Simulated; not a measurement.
# GdGa2Ru3, LDA with spin-orbit coupling: a self-consistent calculation at fixed positions

Program: an electronic-structure code (development build), plane waves with its own PAW datasets. The cell is a known structure type with other elements put in, at an estimated volume. It was generated, and needn't be a real material.

## Input

Lengths are in Å, energies in eV and positions fractional. Keys for the starting density, mixing and convergence are left out.

```yaml
crystal:
  lattice:
    - [5.983245, 0.0, 0.0]
    - [-2.991622, 5.181644, 0.0]
    - [0.0, 0.0, 3.293889]
  atoms:
    - { symbol: Gd, position: [0.0, 0.0, 0.0], spin: 7, spin_axis: [0.0, 0.0, 1.0] }
    - { symbol: Ga, position: [0.3333, 0.6667, 0.0] }
    - { symbol: Ga, position: [0.6666, 0.3333, 0.0] }
    - { symbol: Ru, position: [0.5, 0.0, 0.5], spin: 2, spin_axis: [0.0, 0.0, 1.0] }
    - { symbol: Ru, position: [0.5, 0.5, 0.5], spin: 2, spin_axis: [0.0, 0.0, 1.0] }
    - { symbol: Ru, position: [0.0, 0.5, 0.5], spin: 2, spin_axis: [0.0, 0.0, 1.0] }
kpoints:
  mp_grid: { grid: [4, 4, 6], shift: [0.0, 0.0, 0.5] }
magnetization:
  noncollinear: true
  spin_orbit: true
scf:
  occupations: { method: gaussian, width: 0.0676 }
hamiltonian:
  pseudopotentials: { kind: paw_fr }
  xc: lda
basis:
  ecutwfc: 420
```

## Result

- Free energy: -33830.3343 eV per cell, -5638.3890 eV per atom (its zero depends on the PAW datasets)
- Energy extrapolated to zero smearing: -33830.3253 eV per cell
- Valence electrons: 92
- k-points at the start of the run: 30
- Spin: spinor wavefunctions
- Total spin moment of the cell: about (0.0, 0.0, 6.4) μB

Electrons near each atom are the smooth valence density's integral over a sphere (radii in Å: Gd 1.40, Ga 1.40, Ru 1.40). The spheres may overlap, only waves up to 11 Å⁻¹ are summed, and the values aren't ionic charges. The spin moments are the program's own, under a smooth weight round each atom that overlaps its neighbours', so an atom can show some of a neighbour's spin and they needn't add up to the total.

| Atom | Electrons | Spin moment (x, y, z), μB |
|---|---|---|
| Gd 1 | 15.59 | 0.00, 0.00, 6.60 |
| Ga 2 | 13.00 | 0.00, 0.00, -0.01 |
| Ga 3 | 13.00 | 0.00, 0.00, -0.01 |
| Ru 4 | 15.28 | 0.00, 0.00, -0.17 |
| Ru 5 | 15.28 | 0.00, 0.00, -0.17 |
| Ru 6 | 15.28 | 0.00, 0.00, -0.17 |

Long-wave Fourier components of the smooth valence density, as its integral over the cell times exp(-iG·r), in electrons:

| h k l | d, Å | Re | Im |
|---|---|---|---|
| 0 1 0 | 5.182 | -10.2 | 0.00 |
| 1 0 0 | 5.182 | -10.2 | 0.00 |
| 1 -1 0 | 5.182 | -10.2 | 0.00 |
| 0 0 1 | 3.294 | -1.07 | 0.00 |
| 1 1 0 | 2.992 | 18.8 | 0.01 |
| 1 -2 0 | 2.992 | 18.8 | 0.01 |
| 2 -1 0 | 2.992 | 18.8 | 0.01 |
| 0 1 1 | 2.780 | 9.94 | 0.00 |
| 0 1 -1 | 2.780 | 9.94 | 0.00 |
| 1 0 1 | 2.780 | 9.93 | 0.00 |
| 1 0 -1 | 2.780 | 9.93 | 0.00 |
| 1 -1 1 | 2.780 | 9.93 | 0.00 |
| 1 -1 -1 | 2.780 | 9.93 | 0.00 |
| 0 2 0 | 2.591 | 25.5 | 0.00 |

This state isn't known to be the ground state.
